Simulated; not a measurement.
# Au5Sn, r2SCAN: a self-consistent calculation at fixed positions

Program: an electronic-structure code (development build), plane waves with its own PAW datasets. The cell matches entry 1510571 of the Crystallography Open Database, at 0.971 times its volume per atom.

## Input

Lengths are in Å, energies in eV and positions fractional. Keys for the starting density, mixing and convergence are left out.

```yaml
crystal:
  lattice:
    - [2.52131966, 1.45568083, 4.73135636]
    - [-2.52131966, 1.45568083, 4.73135636]
    - [0.0, -2.91137157, 4.73135636]
  atoms:
    - { symbol: Au, position: [0.6693, 0.6693, 0.6693] }
    - { symbol: Au, position: [0.3307, 0.3307, 0.3307] }
    - { symbol: Sn, position: [0.0, 0.0, 0.0] }
    - { symbol: Au, position: [0.5, 0.1737, 0.8264] }
    - { symbol: Au, position: [0.8264, 0.5, 0.1737] }
    - { symbol: Au, position: [0.1737, 0.8264, 0.5] }
kpoints:
  mp_grid: { grid: [4, 4, 4], shift: [0.5, 0.5, 0.5] }
magnetization:
  spin_polarized: false
scf:
  occupations: { method: fermi_dirac, width: 0.0306 }
  lower_state_search: "off"
hamiltonian:
  pseudopotentials: { kind: paw }
  xc: r2scan
basis:
  ecutwfc: 500
```

## Result

- Free energy: -71855.8325 eV per cell, -11975.9721 eV per atom (its zero depends on the PAW datasets)
- Energy extrapolated to zero smearing: -71855.8258 eV per cell
- Valence electrons: 109
- k-points at the start of the run: 12
- Spin: not polarised

Electrons near each atom are the smooth valence density's integral over a sphere (radii in Å: Au 1.40, Sn 1.40). The spheres may overlap, only waves up to 11 Å⁻¹ are summed, and the values aren't ionic charges.

| Atom | Electrons |
|---|---|
| Au 1 | 17.96 |
| Au 2 | 17.96 |
| Sn 3 | 12.30 |
| Au 4 | 17.92 |
| Au 5 | 17.92 |
| Au 6 | 17.92 |

Long-wave Fourier components of the smooth valence density, as its integral over the cell times exp(-iG·r), in electrons:

| h k l | d, Å | Re | Im |
|---|---|---|---|
| 1 1 1 | 4.731 | -4.62 | 0.03 |
| 1 0 0 | 4.174 | -5.13 | 0.00 |
| 0 0 1 | 4.174 | -5.13 | 0.00 |
| 0 1 0 | 4.174 | -5.13 | 0.00 |
| 0 1 1 | 3.719 | -3.94 | 0.00 |
| 1 0 1 | 3.719 | -3.94 | 0.00 |
| 1 1 0 | 3.719 | -3.94 | 0.00 |
| 2 1 1 | 2.754 | -1.23 | 0.00 |
| 1 1 2 | 2.754 | -1.23 | 0.00 |
| 1 2 1 | 2.754 | -1.23 | 0.00 |
| 1 0 -1 | 2.521 | 11.8 | 25.5 |
| 1 -1 0 | 2.521 | 11.8 | -25.5 |
| 0 1 -1 | 2.521 | 11.8 | -25.5 |
| 2 1 2 | 2.380 | -4.68 | 0.00 |

This state isn't known to be the ground state.
